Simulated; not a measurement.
# Gd2Co2Si4, a composed functional: a self-consistent calculation at fixed positions

Program: an electronic-structure code (development build), plane waves with its own PAW datasets. The cell is a known structure type with other elements put in, at an estimated volume. It was generated, and needn't be a real material.

## Input

Lengths are in Å, energies in eV and positions fractional. Keys for the starting density, mixing and convergence are left out.

```yaml
crystal:
  lattice:
    - [4.08995927, 0.0, 0.0]
    - [2.04497964, -8.49292087, 0.0]
    - [0.0, 0.0, -4.00323635]
  atoms:
    - { symbol: Gd, position: [0.1039, 0.7922, 0.75] }
    - { symbol: Gd, position: [0.8961, 0.2078, 0.25] }
    - { symbol: Co, position: [0.7507, 0.4986, 0.75] }
    - { symbol: Co, position: [0.2493, 0.5014, 0.25] }
    - { symbol: Si, position: [0.4642, 0.0716, 0.75] }
    - { symbol: Si, position: [0.5358, 0.9284, 0.25] }
    - { symbol: Si, position: [0.32, 0.36, 0.75] }
    - { symbol: Si, position: [0.68, 0.64, 0.25] }
kpoints:
  mp_grid: { grid: [5, 2, 5], shift: [0.0, 0.0, 0.5] }
magnetization:
  spin_polarized: false
scf:
  occupations: { method: fermi_dirac, width: 0.0117 }
  lower_state_search: "off"
hamiltonian:
  pseudopotentials: { kind: paw }
  xc:
    exchange: { pbe: { weight: 1.0, kappa: 0.527, mu: 0.1171 } }
    correlation: { pbe: { weight: 1.0, beta: 0.0655 } }
basis:
  ecutwfc: 420
```

## Result

- Free energy: -31038.3545 eV per cell, -3879.7943 eV per atom (its zero depends on the PAW datasets)
- Energy extrapolated to zero smearing: -31038.3154 eV per cell
- Valence electrons: 86
- k-points at the start of the run: 18
- Spin: not polarised

Electrons near each atom are the smooth valence density's integral over a sphere (radii in Å: Gd 1.40, Co 1.39, Si 1.40). The spheres may overlap, only waves up to 11 Å⁻¹ are summed, and the values aren't ionic charges.

| Atom | Electrons |
|---|---|
| Gd 1 | 15.88 |
| Gd 2 | 15.88 |
| Co 3 | 16.83 |
| Co 4 | 16.83 |
| Si 5 | 3.52 |
| Si 6 | 3.52 |
| Si 7 | 3.59 |
| Si 8 | 3.59 |

Long-wave Fourier components of the smooth valence density, as its integral over the cell times exp(-iG·r), in electrons:

| h k l | d, Å | Re | Im |
|---|---|---|---|
| 0 1 0 | 8.493 | -22.1 | 0.00 |
| 0 2 0 | 4.247 | 7.84 | 0.00 |
| 1 0 0 | 3.976 | 15.2 | 0.00 |
| 1 1 0 | 3.976 | 15.2 | 0.00 |
| 0 1 1 | 3.621 | -19.2 | 0.00 |
| 0 1 -1 | 3.621 | 19.2 | 0.00 |
| 1 2 0 | 3.315 | -8.40 | 0.00 |
| 1 -1 0 | 3.315 | -8.40 | 0.00 |
| 0 2 1 | 2.913 | -11.1 | 0.00 |
| 0 2 -1 | 2.913 | 11.1 | 0.00 |
| 0 3 0 | 2.831 | -36.6 | 0.00 |
| 1 0 1 | 2.821 | -10.4 | 0.00 |
| 1 0 -1 | 2.821 | 10.4 | 0.00 |
| 1 1 1 | 2.821 | 10.4 | 0.00 |

This state isn't known to be the ground state.
